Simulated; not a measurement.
# Ru4Li, a composed functional: a self-consistent calculation at fixed positions

Program: an electronic-structure code (development build), plane waves with its own PAW datasets. The cell is a known structure type with other elements put in, at an estimated volume. It was generated, and needn't be a real material.

## Input

Lengths are in Å, energies in eV and positions fractional. Keys for the starting density, mixing and convergence are left out.

```yaml
crystal:
  lattice:
    - [0.0, 3.86486816, 0.0]
    - [3.86486816, 0.0, 0.0]
    - [1.93243408, 1.93243408, -4.58105469]
  atoms:
    - { symbol: Ru, position: [0.75, 0.25, 0.5] }
    - { symbol: Ru, position: [0.25, 0.75, 0.5] }
    - { symbol: Ru, position: [0.377, 0.377, 0.246] }
    - { symbol: Ru, position: [0.623, 0.623, 0.754] }
    - { symbol: Li, position: [0.0, 0.0, 0.0] }
kpoints:
  mp_grid: { grid: [5, 5, 4], shift: [0.0, 0.0, 0.0] }
magnetization:
  spin_polarized: false
scf:
  occupations: { method: gaussian, width: 0.0238 }
  lower_state_search: "off"
hamiltonian:
  pseudopotentials: { kind: paw }
  xc: { exchange: { rpw86: 0.22, slater: 0.78 }, correlation: pbe }
basis:
  ecutwfc: 420
```

## Result

- Free energy: -23219.4076 eV per cell, -4643.8815 eV per atom (its zero depends on the PAW datasets)
- Energy extrapolated to zero smearing: -23219.4069 eV per cell
- Valence electrons: 67
- k-points at the start of the run: 33
- Spin: not polarised

Electrons near each atom are the smooth valence density's integral over a sphere (radii in Å: Ru 1.40, Li 1.40). The spheres may overlap, only waves up to 11 Å⁻¹ are summed, and the values aren't ionic charges.

| Atom | Electrons |
|---|---|
| Ru 1 | 16.19 |
| Ru 2 | 16.19 |
| Ru 3 | 16.31 |
| Ru 4 | 16.31 |
| Li 5 | 2.93 |

Long-wave Fourier components of the smooth valence density, as its integral over the cell times exp(-iG·r), in electrons:

| h k l | d, Å | Re | Im |
|---|---|---|---|
| 0 0 1 | 4.581 | -22.3 | 0.00 |
| 0 1 0 | 3.561 | -13.7 | 0.00 |
| 0 1 1 | 3.561 | -13.7 | 0.00 |
| 1 0 0 | 3.561 | -13.7 | 0.00 |
| 1 0 1 | 3.561 | -13.7 | 0.00 |
| 1 1 1 | 2.733 | 1.75 | 0.00 |
| 1 -1 0 | 2.733 | 1.75 | 0.00 |
| 0 1 2 | 2.396 | 11.9 | 0.00 |
| 0 1 -1 | 2.396 | 11.9 | 0.00 |
| 1 0 2 | 2.396 | 11.9 | 0.00 |
| 1 0 -1 | 2.396 | 11.9 | 0.00 |
| 1 1 0 | 2.347 | 16.5 | 0.00 |
| 1 1 2 | 2.347 | 16.5 | 0.00 |
| 1 -1 1 | 2.347 | 16.5 | 0.00 |

This state isn't known to be the ground state.
